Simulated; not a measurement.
# B2Os3F, PBE: a self-consistent calculation at fixed positions

Program: an electronic-structure code (development build), plane waves with its own PAW datasets. The cell is a known structure type with other elements put in, then strained and with its atoms displaced. It was generated, and needn't be a real material.

## Input

Lengths are in Å, energies in eV and positions fractional. Keys for the starting density, mixing and convergence are left out.

```yaml
crystal:
  lattice:
    - [5.2091, 0.006613, -0.016549]
    - [-2.598822, 4.469743, 0.000345]
    - [-0.008959, -0.004957, 2.80414]
  atoms:
    - { symbol: B, position: [0.312427, 0.635895, 0.990453] }
    - { symbol: B, position: [0.6563, 0.353988, 0.026781] }
    - { symbol: Os, position: [0.49401, 0.985332, 0.546935] }
    - { symbol: Os, position: [0.526662, 0.545729, 0.450938] }
    - { symbol: Os, position: [0.936192, 0.464774, 0.553193] }
    - { symbol: F, position: [0.971554, 0.98176, 0.05716] }
kpoints:
  mp_grid: { grid: [4, 4, 6], shift: [0.5, 0.5, 0.5] }
magnetization:
  spin_polarized: false
scf:
  occupations: { method: fermi_dirac }
  lower_state_search: "off"
hamiltonian:
  pseudopotentials: { kind: paw }
  xc: pbe
basis:
  ecutwfc: 420
```

## Result

- Free energy: -35264.6725 eV per cell, -5877.4454 eV per atom (its zero depends on the PAW datasets)
- Energy extrapolated to zero smearing: -35264.5917 eV per cell
- Valence electrons: 61
- k-points at the start of the run: 48
- Spin: not polarised

Electrons near each atom are the smooth valence density's integral over a sphere (radii in Å: B 1.15, Os 1.40, F 0.96). The spheres may overlap, only waves up to 11 Å⁻¹ are summed, and the values aren't ionic charges.

| Atom | Electrons |
|---|---|
| B 1 | 3.99 |
| B 2 | 4.54 |
| Os 3 | 15.57 |
| Os 4 | 15.94 |
| Os 5 | 15.87 |
| F 6 | 6.60 |

Long-wave Fourier components of the smooth valence density, as its integral over the cell times exp(-iG·r), in electrons:

| h k l | d, Å | Re | Im |
|---|---|---|---|
| 1 0 0 | 4.506 | -8.74 | 7.29 |
| 1 -1 0 | 4.497 | -7.35 | 0.21 |
| 0 1 0 | 4.473 | -7.82 | 2.48 |
| 0 0 1 | 2.804 | -16.4 | 0.66 |
| 2 -1 0 | 2.604 | 0.80 | -2.66 |
| 1 1 0 | 2.591 | 0.21 | -7.26 |
| 1 -2 0 | 2.585 | 0.31 | -2.32 |
| 1 0 -1 | 2.389 | 10.5 | -3.36 |
| 1 -1 -1 | 2.383 | 9.65 | 8.11 |
| 0 1 -1 | 2.380 | 8.32 | -0.81 |
| 1 -1 1 | 2.375 | 10.5 | -7.67 |
| 1 0 1 | 2.373 | 10.4 | -2.16 |
| 0 1 1 | 2.372 | 10.0 | -0.37 |
| 2 0 0 | 2.253 | 19.8 | 4.41 |

This state isn't known to be the ground state.
